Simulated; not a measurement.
# Rb2RhNaF6, PBE: a self-consistent calculation at fixed positions

Program: an electronic-structure code (development build), plane waves with its own PAW datasets. The cell is a known structure type with other elements put in, then strained and with its atoms displaced. It was generated, and needn't be a real material.

## Input

Lengths are in Å, energies in eV and positions fractional. Keys for the starting density, mixing and convergence are left out.

```yaml
crystal:
  lattice:
    - [-0.050506, 4.107039, 3.965303]
    - [4.246096, -0.112253, 4.02705]
    - [4.203443, 4.126133, -0.0696]
  atoms:
    - { symbol: Rb, position: [0.240379, 0.253676, 0.26009] }
    - { symbol: Rb, position: [0.750709, 0.746039, 0.743903] }
    - { symbol: Rh, position: [0.993541, 0.99193, 0.007286] }
    - { symbol: Na, position: [0.486979, 0.507304, 0.507215] }
    - { symbol: F, position: [0.761346, 0.231197, 0.226581] }
    - { symbol: F, position: [0.243516, 0.762611, 0.229376] }
    - { symbol: F, position: [0.241938, 0.767199, 0.752869] }
    - { symbol: F, position: [0.765286, 0.227136, 0.769792] }
    - { symbol: F, position: [0.236937, 0.24543, 0.751699] }
    - { symbol: F, position: [0.76826, 0.759918, 0.239453] }
kpoints:
  mp_grid: { grid: [4, 4, 4], shift: [0.5, 0.0, 0.5] }
magnetization:
  spin_polarized: false
scf:
  occupations: { method: fermi_dirac }
  lower_state_search: "off"
hamiltonian:
  pseudopotentials: { kind: paw }
  xc: pbe
basis:
  ecutwfc: 420
```

## Result

- Free energy: -19280.6921 eV per cell, -1928.0692 eV per atom (its zero depends on the PAW datasets)
- Energy extrapolated to zero smearing: -19280.6920 eV per cell
- Valence electrons: 86
- k-points at the start of the run: 32
- Spin: not polarised

Electrons near each atom are the smooth valence density's integral over a sphere (radii in Å: Rb 1.40, Rh 1.40, Na 1.40, F 0.96). The spheres may overlap, only waves up to 11 Å⁻¹ are summed, and the values aren't ionic charges.

| Atom | Electrons |
|---|---|
| Rb 1 | 7.49 |
| Rb 2 | 7.49 |
| Rh 3 | 16.95 |
| Na 4 | 8.67 |
| F 5 | 6.73 |
| F 6 | 6.73 |
| F 7 | 6.71 |
| F 8 | 6.74 |
| F 9 | 6.73 |
| F 10 | 6.79 |

Long-wave Fourier components of the smooth valence density, as its integral over the cell times exp(-iG·r), in electrons:

| h k l | d, Å | Re | Im |
|---|---|---|---|
| 0 1 0 | 4.873 | 9.22 | 1.08 |
| 0 0 1 | 4.810 | 8.54 | -0.13 |
| 1 0 0 | 4.774 | 9.33 | -0.18 |
| 1 1 1 | 4.700 | 10.6 | 0.78 |
| 0 1 1 | 4.249 | 21.6 | -0.77 |
| 1 0 1 | 4.170 | 21.4 | 1.15 |
| 1 1 0 | 4.029 | 21.2 | 1.49 |
| 1 -1 0 | 3.010 | 14.9 | 1.80 |
| 0 1 -1 | 2.945 | 14.5 | 0.63 |
| 1 1 2 | 2.944 | 14.7 | -1.51 |
| 1 0 -1 | 2.927 | 14.2 | 3.02 |
| 1 2 1 | 2.920 | 14.5 | 0.75 |
| 2 1 1 | 2.852 | 13.9 | 2.66 |
| 0 2 1 | 2.567 | 2.11 | 1.19 |

This state isn't known to be the ground state.
